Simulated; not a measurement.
# Os3Sc, r2SCAN0: a self-consistent calculation at fixed positions

Program: an electronic-structure code (development build), plane waves with its own PAW datasets. The cell is a known structure type with other elements put in, at an estimated volume. It was generated, and needn't be a real material.

## Input

Lengths are in Å, energies in eV and positions fractional. Keys for the starting density, mixing and convergence are left out.

```yaml
crystal:
  lattice:
    - [3.981926, 0.0, 0.0]
    - [0.0, 3.981926, 0.0]
    - [0.0, 0.0, 3.981926]
  atoms:
    - { symbol: Os, position: [0.0, 0.5, 0.5] }
    - { symbol: Os, position: [0.5, 0.0, 0.5] }
    - { symbol: Os, position: [0.5, 0.5, 0.0] }
    - { symbol: Sc, position: [0.0, 0.0, 0.0] }
kpoints:
  mp_grid: { grid: [3, 3, 3], shift: [0, 0, 0] }
magnetization:
  spin_polarized: false
scf:
  occupations: { method: fermi_dirac }
hamiltonian:
  pseudopotentials: { kind: paw }
  xc: r2scan0
basis:
  ecutwfc: 500
```

## Result

The hybrid ran on the mesh above. Its free energy and density were then corrected to a 5×5×5 mesh, by adding the change that an r2SCAN run showed between the two meshes.

- Free energy: -36319.5140 eV per cell, -9079.8785 eV per atom (its zero depends on the PAW datasets)
- Valence electrons: 59
- k-points at the start of the run: 4
- Spin: not polarised

Electrons near each atom are the smooth valence density's integral over a sphere (radii in Å: Os 1.40, Sc 1.40). The spheres may overlap, only waves up to 11 Å⁻¹ are summed, and the values aren't ionic charges.

| Atom | Electrons |
|---|---|
| Os 1 | 14.90 |
| Os 2 | 14.90 |
| Os 3 | 14.90 |
| Sc 4 | 9.91 |

Long-wave Fourier components of the smooth valence density, as its integral over the cell times exp(-iG·r), in electrons:

| h k l | d, Å | Re | Im |
|---|---|---|---|
| 0 0 1 | 3.982 | -3.64 | 0.00 |
| 0 1 0 | 3.982 | -3.64 | 0.00 |
| 1 0 0 | 3.982 | -3.64 | 0.00 |
| 0 1 1 | 2.816 | -2.55 | 0.00 |
| 0 1 -1 | 2.816 | -2.55 | 0.00 |
| 1 0 1 | 2.816 | -2.55 | 0.00 |
| 1 0 -1 | 2.816 | -2.55 | 0.00 |
| 1 1 0 | 2.816 | -2.55 | 0.00 |
| 1 -1 0 | 2.816 | -2.55 | 0.00 |
| 1 1 1 | 2.299 | 24.1 | 0.00 |
| 1 1 -1 | 2.299 | 24.1 | 0.00 |
| 1 -1 1 | 2.299 | 24.1 | 0.00 |
| 1 -1 -1 | 2.299 | 24.1 | 0.00 |
| 0 0 2 | 1.991 | 18.9 | 0.00 |

A later search on this cell and these settings reached a state 1.7 meV per atom lower, so the state above isn't the ground state.
